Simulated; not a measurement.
# CdCo2NiN, PBE: a self-consistent calculation at fixed positions

Program: an electronic-structure code (development build), plane waves with its own PAW datasets. The cell is a crystal's, with a point defect. It was generated, and needn't be a real material.

## Input

Lengths are in Å, energies in eV and positions fractional. Keys for the starting density, mixing and convergence are left out.

```yaml
crystal:
  lattice:
    - [3.794912, -0.032486, 0.007631]
    - [-0.032486, 3.771592, -0.000967]
    - [0.007631, -0.000967, 3.838673]
  atoms:
    - { symbol: Cd, position: [0.019736, 0.063087, 0.043836] }
    - { symbol: Co, position: [0.98998, 0.48674, 0.523542] }
    - { symbol: Co, position: [0.571934, 0.969127, 0.458549] }
    - { symbol: Ni, position: [0.467113, 0.523038, 0.996186] }
    - { symbol: "N", position: [0.526844, 0.549802, 0.474912] }
kpoints:
  mp_grid: { grid: [5, 5, 5], shift: [0.5, 0.5, 0.0] }
magnetization:
  spin_polarized: false
scf:
  occupations: { method: fermi_dirac }
  lower_state_search: "off"
hamiltonian:
  pseudopotentials: { kind: paw }
  xc: pbe
basis:
  ecutwfc: 420
```

## Result

- Free energy: -24728.6330 eV per cell, -4945.7266 eV per atom (its zero depends on the PAW datasets)
- Energy extrapolated to zero smearing: -24728.5497 eV per cell
- Valence electrons: 77
- k-points at the start of the run: 63
- Spin: not polarised

Electrons near each atom are the smooth valence density's integral over a sphere (radii in Å: Cd 1.40, Co 1.39, Ni 1.38, N 1.02). The spheres may overlap, only waves up to 11 Å⁻¹ are summed, and the values aren't ionic charges.

| Atom | Electrons |
|---|---|
| Cd 1 | 19.19 |
| Co 2 | 17.41 |
| Co 3 | 17.89 |
| Ni 4 | 18.25 |
| N 5 | 5.39 |

Long-wave Fourier components of the smooth valence density, as its integral over the cell times exp(-iG·r), in electrons:

| h k l | d, Å | Re | Im |
|---|---|---|---|
| 0 0 1 | 3.839 | -1.25 | -6.01 |
| 1 0 0 | 3.795 | -1.71 | 2.67 |
| 0 1 0 | 3.771 | -4.43 | -1.05 |
| 1 0 1 | 2.704 | 1.70 | -9.12 |
| 1 -1 0 | 2.698 | 5.63 | 15.7 |
| 1 0 -1 | 2.693 | -0.24 | -11.8 |
| 0 1 -1 | 2.691 | 1.95 | 2.77 |
| 0 1 1 | 2.689 | 1.04 | -12.7 |
| 1 1 0 | 2.652 | 2.89 | -5.45 |
| 1 -1 1 | 2.211 | 38.5 | -2.27 |
| 1 -1 -1 | 2.204 | 33.7 | 2.18 |
| 1 1 1 | 2.184 | 36.7 | -5.47 |
| 1 1 -1 | 2.179 | 37.9 | -2.67 |
| 0 0 2 | 1.919 | 36.2 | -1.59 |

This state isn't known to be the ground state.
